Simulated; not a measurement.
# InBr, r2SCAN: a self-consistent calculation at fixed positions

Program: an electronic-structure code (development build), plane waves with its own PAW datasets. The cell is a known structure type with other elements put in, at an estimated volume. It was generated, and needn't be a real material.

## Input

Lengths are in Å, energies in eV and positions fractional. Keys for the starting density, mixing and convergence are left out.

```yaml
crystal:
  lattice:
    - [3.888448, 0.0, 0.0]
    - [0.0, 3.888448, 0.0]
    - [0.0, 0.0, 3.888448]
  atoms:
    - { symbol: In, position: [0.0, 0.0, 0.0] }
    - { symbol: Br, position: [0.5, 0.5, 0.5] }
kpoints:
  mp_grid: { grid: [5, 5, 5], shift: [0.0, 0.0, 0.0] }
magnetization:
  spin_polarized: false
scf:
  occupations: { method: fermi_dirac, width: 0.0194 }
  lower_state_search: "off"
hamiltonian:
  pseudopotentials: { kind: paw }
  xc: r2scan
basis:
  ecutwfc: 500
```

## Result

- Free energy: -8406.0827 eV per cell, -4203.0414 eV per atom (its zero depends on the PAW datasets)
- Energy extrapolated to zero smearing: -8406.0827 eV per cell
- Valence electrons: 20
- k-points at the start of the run: 10
- Spin: not polarised

Electrons near each atom are the smooth valence density's integral over a sphere (radii in Å: In 1.40, Br 1.40). The spheres may overlap, only waves up to 11 Å⁻¹ are summed, and the values aren't ionic charges.

| Atom | Electrons |
|---|---|
| In 1 | 11.23 |
| Br 2 | 6.08 |

Long-wave Fourier components of the smooth valence density, as the integral over the cell of the density times exp(-iG·r), in electrons:

| h k l | d, Å | Re | Im |
|---|---|---|---|
| 0 0 1 | 3.888 | 4.86 | 0.00 |
| 0 1 0 | 3.888 | 4.86 | 0.00 |
| 1 0 0 | 3.888 | 4.86 | 0.00 |
| 0 1 1 | 2.749 | 9.39 | 0.00 |
| 0 1 -1 | 2.749 | 9.39 | 0.00 |
| 1 0 1 | 2.749 | 9.39 | 0.00 |
| 1 0 -1 | 2.749 | 9.39 | 0.00 |
| 1 1 0 | 2.749 | 9.39 | 0.00 |
| 1 -1 0 | 2.749 | 9.39 | 0.00 |
| 1 1 1 | 2.245 | 4.36 | 0.00 |
| 1 1 -1 | 2.245 | 4.36 | 0.00 |
| 1 -1 1 | 2.245 | 4.36 | 0.00 |
| 1 -1 -1 | 2.245 | 4.36 | 0.00 |
| 0 0 2 | 1.944 | 5.19 | 0.00 |

This state isn't known to be the ground state.
